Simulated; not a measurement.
# Zn2Pd4Tb4, a composed functional: a self-consistent calculation at fixed positions

Program: an electronic-structure code (development build), plane waves with its own PAW datasets. The cell is a known structure type with other elements put in, then strained and with its atoms displaced. It was generated, and needn't be a real material.

## Input

Lengths are in Å, energies in eV and positions fractional. Keys for the starting density, mixing and convergence are left out.

```yaml
crystal:
  lattice:
    - [7.803968, -0.077155, 0.029194]
    - [-0.077155, 7.699722, -0.054707]
    - [0.014569, -0.027301, 3.752408]
  atoms:
    - { symbol: Zn, position: [0.020619, 0.984478, 0.027349] }
    - { symbol: Zn, position: [0.525502, 0.496694, 0.996193] }
    - { symbol: Pd, position: [0.368735, 0.900814, 0.926875] }
    - { symbol: Pd, position: [0.116309, 0.390685, 0.976139] }
    - { symbol: Pd, position: [0.614301, 0.124635, 0.95805] }
    - { symbol: Pd, position: [0.873172, 0.625212, 0.967327] }
    - { symbol: Tb, position: [0.188681, 0.660343, 0.489383] }
    - { symbol: Tb, position: [0.312539, 0.171332, 0.486846] }
    - { symbol: Tb, position: [0.844403, 0.329589, 0.437769] }
    - { symbol: Tb, position: [0.673489, 0.84404, 0.521639] }
kpoints:
  mp_grid: { grid: [3, 3, 5], shift: [0.5, 0.5, 0.5] }
magnetization:
  spin_polarized: false
scf:
  occupations: { method: methfessel_paxton, width: 0.1497 }
hamiltonian:
  pseudopotentials: { kind: paw }
  xc: { exchange: r2scan, correlation: pbe }
basis:
  ecutwfc: 500
```

## Result

- Free energy: -74396.8747 eV per cell, -7439.6875 eV per atom (its zero depends on the PAW datasets)
- Energy extrapolated to zero smearing: -74396.9001 eV per cell
- Valence electrons: 172
- k-points at the start of the run: 23
- Spin: not polarised

Electrons near each atom are the smooth valence density's integral over a sphere (radii in Å: Zn 1.40, Pd 1.40, Tb 1.40). The spheres may overlap, only waves up to 11 Å⁻¹ are summed, and the values aren't ionic charges.

| Atom | Electrons |
|---|---|
| Zn 1 | 11.05 |
| Zn 2 | 11.00 |
| Pd 3 | 17.48 |
| Pd 4 | 17.49 |
| Pd 5 | 17.43 |
| Pd 6 | 17.38 |
| Tb 7 | 16.76 |
| Tb 8 | 16.79 |
| Tb 9 | 16.78 |
| Tb 10 | 16.75 |

Long-wave Fourier components of the smooth valence density, as its integral over the cell times exp(-iG·r), in electrons:

| h k l | d, Å | Re | Im |
|---|---|---|---|
| 1 0 0 | 7.803 | 1.82 | -2.47 |
| 0 1 0 | 7.698 | 0.96 | -1.36 |
| 1 -1 0 | 5.535 | -26.4 | -2.77 |
| 1 1 0 | 5.426 | -28.2 | -2.27 |
| 2 0 0 | 3.901 | -12.2 | -3.74 |
| 0 2 0 | 3.849 | 0.20 | 1.64 |
| 0 0 1 | 3.752 | 18.5 | 7.74 |
| 2 -1 0 | 3.508 | -2.37 | 4.23 |
| 1 -2 0 | 3.479 | 2.36 | -6.38 |
| 2 1 0 | 3.452 | -0.70 | -3.63 |
| 1 2 0 | 3.425 | -6.49 | 0.65 |
| 0 1 -1 | 3.392 | 5.93 | -5.34 |
| 1 0 1 | 3.391 | 2.22 | -5.22 |
| 1 0 -1 | 3.372 | -1.54 | 11.3 |

This state isn't known to be the ground state.
